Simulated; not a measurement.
# GdB2Os3, PBE with spin-orbit coupling: a self-consistent calculation at fixed positions

Program: an electronic-structure code (development build), plane waves with its own PAW datasets. The cell is a known structure type with other elements put in, at an estimated volume. It was generated, and needn't be a real material.

## Input

Lengths are in Å, energies in eV and positions fractional. Keys for the starting density, mixing and convergence are left out.

```yaml
crystal:
  lattice:
    - [5.57610303, 0.0, 0.0]
    - [-2.78805201, 4.82904865, 0.0]
    - [0.0, 0.0, 3.00461399]
  atoms:
    - { symbol: Gd, position: [0.0, 0.0, 0.0], spin: 7, spin_axis: [0.0, 0.0, 1.0] }
    - { symbol: B, position: [0.3333, 0.6667, 0.0] }
    - { symbol: B, position: [0.6666, 0.3333, 0.0] }
    - { symbol: Os, position: [0.5, 0.0, 0.5], spin: 2, spin_axis: [0.0, 0.0, 1.0] }
    - { symbol: Os, position: [0.5, 0.5, 0.5], spin: 2, spin_axis: [0.0, 0.0, 1.0] }
    - { symbol: Os, position: [0.0, 0.5, 0.5], spin: 2, spin_axis: [0.0, 0.0, 1.0] }
kpoints:
  mp_grid: { grid: [4, 4, 6], shift: [0.0, 0.0, 0.0] }
magnetization:
  noncollinear: true
  spin_orbit: true
scf:
  occupations: { method: fermi_dirac }
hamiltonian:
  pseudopotentials: { kind: paw_fr }
  xc: pbe
basis:
  ecutwfc: 420
```

## Result

- Free energy: -43897.5877 eV per cell, -7316.2646 eV per atom (its zero depends on the PAW datasets)
- Energy extrapolated to zero smearing: -43897.5203 eV per cell
- Valence electrons: 72
- k-points at the start of the run: 40
- Spin: spinor wavefunctions
- Total spin moment of the cell: about (0.0, 0.0, 6.8) μB

Electrons near each atom are the smooth valence density's integral over a sphere (radii in Å: Gd 1.40, B 1.15, Os 1.40). The spheres may overlap, only waves up to 11 Å⁻¹ are summed, and the values aren't ionic charges. The spin moments are the program's own, under a smooth weight round each atom that overlaps its neighbours', so an atom can show some of a neighbour's spin and they needn't add up to the total.

| Atom | Electrons | Spin moment (x, y, z), μB |
|---|---|---|
| Gd 1 | 15.87 | 0.00, 0.00, 6.61 |
| B 2 | 3.33 | 0.00, 0.00, -0.01 |
| B 3 | 3.33 | 0.00, 0.00, -0.01 |
| Os 4 | 15.16 | 0.00, 0.00, -0.07 |
| Os 5 | 15.16 | 0.00, 0.00, -0.07 |
| Os 6 | 15.16 | 0.00, 0.00, -0.07 |

Long-wave Fourier components of the smooth valence density, as its integral over the cell times exp(-iG·r), in electrons:

| h k l | d, Å | Re | Im |
|---|---|---|---|
| 0 1 0 | 4.829 | -0.74 | 0.00 |
| 1 0 0 | 4.829 | -0.74 | 0.00 |
| 1 -1 0 | 4.829 | -0.74 | 0.00 |
| 0 0 1 | 3.005 | -14.0 | 0.00 |
| 1 1 0 | 2.788 | 3.61 | 0.00 |
| 1 -2 0 | 2.788 | 3.61 | 0.00 |
| 2 -1 0 | 2.788 | 3.61 | 0.00 |
| 0 1 1 | 2.551 | 15.3 | 0.00 |
| 0 1 -1 | 2.551 | 15.3 | 0.00 |
| 1 0 1 | 2.551 | 15.3 | 0.00 |
| 1 0 -1 | 2.551 | 15.3 | 0.00 |
| 1 -1 1 | 2.551 | 15.3 | 0.00 |
| 1 -1 -1 | 2.551 | 15.3 | 0.00 |
| 0 2 0 | 2.414 | 28.1 | 0.00 |

This state isn't known to be the ground state.
